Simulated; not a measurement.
# SmO6MoBa2, PBE: a self-consistent calculation at fixed positions

Program: an electronic-structure code (development build), plane waves with its own PAW datasets. The cell matches entry 4002377 of the Crystallography Open Database, at 1.010 times its volume per atom.

## Input

Lengths are in Å, energies in eV and positions fractional. Keys for the starting density, mixing and convergence are left out.

```yaml
crystal:
  lattice:
    - [0.0, 6.009438, 0.0]
    - [6.009438, 0.0, 0.0]
    - [3.004719, 3.004719, -4.264269]
  atoms:
    - { symbol: Sm, position: [0.5, 0.5, 0.0] }
    - { symbol: O, position: [0.232, 0.232, 0.536] }
    - { symbol: O, position: [0.768, 0.768, 0.464] }
    - { symbol: Mo, position: [0.0, 0.0, 0.0] }
    - { symbol: Ba, position: [0.75, 0.25, 0.5] }
    - { symbol: Ba, position: [0.25, 0.75, 0.5] }
    - { symbol: O, position: [0.2341, 0.2341, 0.0] }
    - { symbol: O, position: [0.2341, 0.7659, 0.0] }
    - { symbol: O, position: [0.7659, 0.7659, 0.0] }
    - { symbol: O, position: [0.7659, 0.2341, 0.0] }
kpoints:
  mp_grid: { grid: [4, 4, 4], shift: [0.0, 0.0, 0.0] }
magnetization:
  spin_polarized: false
scf:
  occupations: { method: fermi_dirac }
  lower_state_search: "off"
hamiltonian:
  pseudopotentials: { kind: paw }
  xc: pbe
basis:
  ecutwfc: 420
```

## Result

- Free energy: -28512.3515 eV per cell, -2851.2351 eV per atom (its zero depends on the PAW datasets)
- Energy extrapolated to zero smearing: -28511.9617 eV per cell
- Valence electrons: 86
- k-points at the start of the run: 13
- Spin: not polarised

Electrons near each atom are the smooth valence density's integral over a sphere (radii in Å: Sm 1.40, O 0.95, Mo 1.40, Ba 1.40). The spheres may overlap, only waves up to 11 Å⁻¹ are summed, and the values aren't ionic charges.

| Atom | Electrons |
|---|---|
| Sm 1 | 13.97 |
| O 2 | 5.68 |
| O 3 | 5.68 |
| Mo 4 | 13.29 |
| Ba 5 | 7.35 |
| Ba 6 | 7.35 |
| O 7 | 5.68 |
| O 8 | 5.68 |
| O 9 | 5.68 |
| O 10 | 5.68 |

Long-wave Fourier components of the smooth valence density, as its integral over the cell times exp(-iG·r), in electrons:

| h k l | d, Å | Re | Im |
|---|---|---|---|
| 0 1 0 | 4.912 | 1.89 | 0.00 |
| 0 1 1 | 4.912 | 1.89 | 0.00 |
| 1 0 0 | 4.912 | 1.89 | 0.00 |
| 1 0 1 | 4.912 | 1.89 | 0.00 |
| 0 0 1 | 4.264 | 21.0 | 0.00 |
| 1 1 1 | 4.249 | 20.9 | 0.00 |
| 1 -1 0 | 4.249 | 20.9 | 0.00 |
| 1 1 0 | 3.010 | 14.5 | 0.00 |
| 1 1 2 | 3.010 | 14.5 | 0.00 |
| 1 -1 1 | 3.010 | 14.5 | 0.00 |
| 1 -1 -1 | 3.010 | 14.5 | 0.00 |
| 0 2 1 | 3.005 | 14.4 | 0.00 |
| 2 0 1 | 3.005 | 14.4 | 0.00 |
| 0 1 2 | 2.570 | -2.11 | 0.00 |

This state isn't known to be the ground state.
